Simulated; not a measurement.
# Pd3Cd3In3, PBE: a self-consistent calculation at fixed positions

Program: an electronic-structure code (development build), plane waves with its own PAW datasets. The cell is a known structure type with other elements put in, then strained and with its atoms displaced. It was generated, and needn't be a real material.

## Input

Lengths are in Å, energies in eV and positions fractional. Keys for the starting density, mixing and convergence are left out.

```yaml
crystal:
  lattice:
    - [7.307224, -0.041, -0.080716]
    - [-3.689119, 6.527592, 0.081134]
    - [-0.042271, 0.024658, 3.797135]
  atoms:
    - { symbol: Pd, position: [0.993765, 0.999137, 0.003913] }
    - { symbol: Cd, position: [0.758912, 0.010036, 0.492895] }
    - { symbol: Cd, position: [0.239011, 0.244637, 0.504178] }
    - { symbol: Cd, position: [0.01417, 0.74564, 0.493089] }
    - { symbol: Pd, position: [0.350002, 0.682458, 0.507739] }
    - { symbol: Pd, position: [0.671005, 0.343953, 0.504223] }
    - { symbol: In, position: [0.410713, 2.9e-05, 0.010747] }
    - { symbol: In, position: [0.596696, 0.605499, 0.00108] }
    - { symbol: In, position: [0.990272, 0.402556, 0.99646] }
kpoints:
  mp_grid: { grid: [3, 3, 5], shift: [0.0, 0.0, 0.0] }
magnetization:
  spin_polarized: false
scf:
  occupations: { method: fermi_dirac }
  lower_state_search: "off"
hamiltonian:
  pseudopotentials: { kind: paw }
  xc: pbe
basis:
  ecutwfc: 420
```

## Result

- Free energy: -62477.6834 eV per cell, -6941.9648 eV per atom (its zero depends on the PAW datasets)
- Energy extrapolated to zero smearing: -62477.6360 eV per cell
- Valence electrons: 153
- k-points at the start of the run: 23
- Spin: not polarised

Electrons near each atom are the smooth valence density's integral over a sphere (radii in Å: Pd 1.40, Cd 1.40, In 1.40). The spheres may overlap, only waves up to 11 Å⁻¹ are summed, and the values aren't ionic charges.

| Atom | Electrons |
|---|---|
| Pd 1 | 17.49 |
| Cd 2 | 18.90 |
| Cd 3 | 18.83 |
| Cd 4 | 18.83 |
| Pd 5 | 17.26 |
| Pd 6 | 17.24 |
| In 7 | 11.39 |
| In 8 | 11.39 |
| In 9 | 11.40 |

Long-wave Fourier components of the smooth valence density, as its integral over the cell times exp(-iG·r), in electrons:

| h k l | d, Å | Re | Im |
|---|---|---|---|
| 0 1 0 | 6.506 | 11.9 | 0.72 |
| 1 -1 0 | 6.400 | 8.60 | 1.57 |
| 1 0 0 | 6.341 | 11.7 | 1.31 |
| 0 0 1 | 3.796 | -32.7 | -0.73 |
| 1 -2 0 | 3.748 | 13.5 | 17.0 |
| 1 1 0 | 3.712 | 15.8 | 6.58 |
| 2 -1 0 | 3.653 | 11.9 | -12.7 |
| 1 -1 -1 | 3.302 | 6.95 | 0.49 |
| 0 1 1 | 3.297 | 6.15 | -1.72 |
| 1 0 -1 | 3.276 | 3.46 | 2.44 |
| 0 1 -1 | 3.261 | 4.47 | 2.28 |
| 0 2 0 | 3.253 | -2.00 | -1.45 |
| 1 0 1 | 3.239 | 5.19 | 0.90 |
| 1 -1 1 | 3.229 | 5.63 | 0.36 |

This state isn't known to be the ground state.
